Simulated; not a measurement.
# Zn4As2O10, r2SCAN: a self-consistent calculation at fixed positions

Program: an electronic-structure code (development build), plane waves with its own PAW datasets. The cell is disordered. It was generated, and needn't be a real material.

## Input

Lengths are in Å, energies in eV and positions fractional. Keys for the starting density, mixing and convergence are left out.

```yaml
crystal:
  lattice:
    - [5.176812, -0.704538, -1.202986]
    - [0.349726, 7.430235, -1.358129]
    - [-1.130846, 0.019058, 6.329103]
  atoms:
    - { symbol: Zn, position: [0.437653, 0.082114, 0.991622] }
    - { symbol: Zn, position: [0.002082, 0.905307, 0.085738] }
    - { symbol: Zn, position: [0.202301, 0.737191, 0.645274] }
    - { symbol: Zn, position: [0.559513, 0.227047, 0.640108] }
    - { symbol: As, position: [0.705882, 0.549951, 0.014987] }
    - { symbol: As, position: [0.295464, 0.579035, 0.204318] }
    - { symbol: O, position: [0.912457, 0.484531, 0.697751] }
    - { symbol: O, position: [0.425213, 0.897167, 0.437736] }
    - { symbol: O, position: [0.646424, 0.678565, 0.610841] }
    - { symbol: O, position: [0.013198, 0.225452, 0.968954] }
    - { symbol: O, position: [0.736224, 0.961479, 0.333558] }
    - { symbol: O, position: [0.091652, 0.110265, 0.599589] }
    - { symbol: O, position: [0.832638, 0.943655, 0.675783] }
    - { symbol: O, position: [0.648961, 0.375884, 0.351318] }
    - { symbol: O, position: [0.953893, 0.252245, 0.275699] }
    - { symbol: O, position: [0.256427, 0.356137, 0.840544] }
kpoints:
  mp_grid: { grid: [4, 3, 3], shift: [0.0, 0.5, 0.5] }
magnetization:
  spin_polarized: false
scf:
  occupations: { method: fermi_dirac }
  lower_state_search: "off"
hamiltonian:
  pseudopotentials: { kind: paw }
  xc: r2scan
basis:
  ecutwfc: 500
```

## Result

- Free energy: -28674.9511 eV per cell, -1792.1844 eV per atom (its zero depends on the PAW datasets)
- Energy extrapolated to zero smearing: -28674.7613 eV per cell
- Valence electrons: 138
- k-points at the start of the run: 19
- Spin: not polarised

Electrons near each atom are the smooth valence density's integral over a sphere (radii in Å: Zn 1.40, As 1.40, O 0.95). The spheres may overlap, only waves up to 11 Å⁻¹ are summed, and the values aren't ionic charges.

| Atom | Electrons |
|---|---|
| Zn 1 | 10.66 |
| Zn 2 | 10.68 |
| Zn 3 | 10.58 |
| Zn 4 | 10.56 |
| As 5 | 13.44 |
| As 6 | 13.42 |
| O 7 | 5.24 |
| O 8 | 5.32 |
| O 9 | 5.27 |
| O 10 | 5.28 |
| O 11 | 5.25 |
| O 12 | 5.23 |
| O 13 | 5.23 |
| O 14 | 5.28 |
| O 15 | 5.20 |
| O 16 | 5.30 |

Long-wave Fourier components of the smooth valence density, as its integral over the cell times exp(-iG·r), in electrons:

| h k l | d, Å | Re | Im |
|---|---|---|---|
| 0 1 0 | 7.374 | -0.76 | -0.57 |
| 0 0 1 | 5.777 | 6.46 | 3.64 |
| 0 1 -1 | 5.118 | -12.1 | -7.00 |
| 1 0 0 | 4.894 | -2.25 | 1.81 |
| 1 0 -1 | 4.824 | 6.04 | -3.17 |
| 1 -1 0 | 4.341 | 0.13 | -5.49 |
| 1 1 -1 | 4.143 | -6.94 | 8.11 |
| 0 1 1 | 4.133 | -1.29 | -1.10 |
| 1 -1 -1 | 3.938 | -0.30 | -7.28 |
| 1 1 0 | 3.857 | 12.0 | 1.10 |
| 0 2 0 | 3.687 | 6.68 | -8.39 |
| 0 2 -1 | 3.468 | 15.4 | 7.46 |
| 1 0 1 | 3.155 | 5.63 | -1.35 |
| 1 -2 0 | 3.144 | 5.78 | -1.21 |

This state isn't known to be the ground state.
